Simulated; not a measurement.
# F2Na2S2, PBE: a self-consistent calculation at fixed positions

Program: an electronic-structure code (development build), plane waves with its own PAW datasets. The cell is a known structure type with other elements put in, at an estimated volume. It was generated, and needn't be a real material.

## Input

Lengths are in Å, energies in eV and positions fractional. Keys for the starting density, mixing and convergence are left out.

```yaml
crystal:
  lattice:
    - [4.032147, 0.0, 0.0]
    - [0.0, 4.032147, 0.0]
    - [0.0, 0.0, 6.490417]
  atoms:
    - { symbol: F, position: [0.0, 0.5, 0.6493] }
    - { symbol: F, position: [0.5, 0.0, 0.3507] }
    - { symbol: Na, position: [0.0, 0.0, 0.0] }
    - { symbol: Na, position: [0.5, 0.5, 0.0] }
    - { symbol: S, position: [0.0, 0.5, 0.2056] }
    - { symbol: S, position: [0.5, 0.0, 0.7944] }
kpoints:
  mp_grid: { grid: [5, 5, 3], shift: [0.5, 0.5, 0.0] }
magnetization:
  spin_polarized: false
scf:
  occupations: { method: fermi_dirac, width: 0.0304 }
  lower_state_search: "off"
hamiltonian:
  pseudopotentials: { kind: paw }
  xc: pbe
basis:
  ecutwfc: 420
```

## Result

- Free energy: -6386.9198 eV per cell, -1064.4866 eV per atom (its zero depends on the PAW datasets)
- Energy extrapolated to zero smearing: -6386.8999 eV per cell
- Valence electrons: 44
- k-points at the start of the run: 12
- Spin: not polarised

Electrons near each atom are the smooth valence density's integral over a sphere (radii in Å: F 0.96, Na 1.40, S 1.32). The spheres may overlap, only waves up to 11 Å⁻¹ are summed, and the values aren't ionic charges.

| Atom | Electrons |
|---|---|
| F 1 | 6.45 |
| F 2 | 6.45 |
| Na 3 | 8.79 |
| Na 4 | 8.79 |
| S 5 | 5.00 |
| S 6 | 5.00 |

Long-wave Fourier components of the smooth valence density, as its integral over the cell times exp(-iG·r), in electrons:

| h k l | d, Å | Re | Im |
|---|---|---|---|
| 0 0 1 | 6.490 | 11.1 | 0.00 |
| 0 1 1 | 3.425 | 0.00 | -3.40 |
| 0 1 -1 | 3.425 | 0.00 | 3.40 |
| 1 0 1 | 3.425 | 0.00 | 3.40 |
| 1 0 -1 | 3.425 | 0.00 | -3.40 |
| 0 0 2 | 3.245 | 5.57 | 0.00 |
| 1 1 0 | 2.851 | -2.10 | 0.00 |
| 1 -1 0 | 2.851 | -2.10 | 0.00 |
| 1 1 1 | 2.610 | 17.2 | 0.00 |
| 1 1 -1 | 2.610 | 17.2 | 0.00 |
| 1 -1 1 | 2.610 | 17.2 | 0.00 |
| 1 -1 -1 | 2.610 | 17.2 | 0.00 |
| 0 1 2 | 2.528 | 0.00 | 11.4 |
| 0 1 -2 | 2.528 | 0.00 | -11.4 |

This state isn't known to be the ground state.
